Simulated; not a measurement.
# O6Ba2YRu, PBE with spin-orbit coupling: a self-consistent calculation at fixed positions

Program: an electronic-structure code (development build), plane waves with its own PAW datasets. The cell matches entry 1529601 of the Crystallography Open Database, at 0.987 times its volume per atom.

## Input

Lengths are in Å, energies in eV and positions fractional. Keys for the starting density, mixing and convergence are left out.

```yaml
crystal:
  lattice:
    - [0.0, 4.151771, 4.151771]
    - [4.151771, 0.0, 4.151771]
    - [4.151771, 4.151771, 0.0]
  atoms:
    - { symbol: O, position: [0.7343, 0.2657, 0.2657] }
    - { symbol: O, position: [0.2657, 0.7343, 0.2657] }
    - { symbol: O, position: [0.2657, 0.7343, 0.7343] }
    - { symbol: O, position: [0.7343, 0.2657, 0.7343] }
    - { symbol: O, position: [0.2657, 0.2657, 0.7343] }
    - { symbol: O, position: [0.7343, 0.7343, 0.2657] }
    - { symbol: Ba, position: [0.25, 0.25, 0.25] }
    - { symbol: Ba, position: [0.75, 0.75, 0.75] }
    - { symbol: "Y", position: [0.0, 0.0, 0.0] }
    - { symbol: Ru, position: [0.5, 0.5, 0.5] }
kpoints:
  mp_grid: { grid: [4, 4, 4], shift: [0.0, 0.0, 0.0] }
magnetization:
  noncollinear: true
  spin_orbit: true
scf:
  occupations: { method: fermi_dirac }
hamiltonian:
  pseudopotentials: { kind: paw_fr }
  xc: pbe
total_charge: -1
basis:
  ecutwfc: 420
```

## Result

- Free energy: -25040.5216 eV per cell, -2504.0522 eV per atom (its zero depends on the PAW datasets)
- Energy extrapolated to zero smearing: -25040.4129 eV per cell
- Valence electrons: 84
- k-points at the start of the run: 8
- Spin: spinor wavefunctions, with every site's spin moment under 0.01 μB

Electrons near each atom are the smooth valence density's integral over a sphere (radii in Å: O 0.95, Ba 1.40, Y 1.40, Ru 1.40). The spheres may overlap, only waves up to 11 Å⁻¹ are summed, and the values aren't ionic charges.

| Atom | Electrons |
|---|---|
| O 1 | 5.73 |
| O 2 | 5.73 |
| O 3 | 5.73 |
| O 4 | 5.73 |
| O 5 | 5.73 |
| O 6 | 5.73 |
| Ba 7 | 7.43 |
| Ba 8 | 7.43 |
| Y 9 | 9.37 |
| Ru 10 | 16.18 |

Long-wave Fourier components of the smooth valence density, as its integral over the cell times exp(-iG·r), in electrons:

| h k l | d, Å | Re | Im |
|---|---|---|---|
| 0 0 1 | 4.794 | -8.07 | 0.00 |
| 0 1 0 | 4.794 | -8.07 | 0.00 |
| 1 0 0 | 4.794 | -8.07 | 0.00 |
| 1 1 1 | 4.794 | -8.07 | 0.00 |
| 0 1 1 | 4.152 | 18.9 | 0.00 |
| 1 0 1 | 4.152 | 18.9 | 0.00 |
| 1 1 0 | 4.152 | 18.9 | 0.00 |
| 0 1 -1 | 2.936 | 12.4 | 0.00 |
| 1 0 -1 | 2.936 | 12.4 | 0.00 |
| 1 1 2 | 2.936 | 12.4 | 0.00 |
| 1 -1 0 | 2.936 | 12.4 | 0.00 |
| 1 2 1 | 2.936 | 12.4 | 0.00 |
| 2 1 1 | 2.936 | 12.4 | 0.00 |
| 0 1 2 | 2.504 | -2.95 | 0.00 |

A later search on this cell and these settings reached a state 14 meV per atom lower, so the state above isn't the ground state.
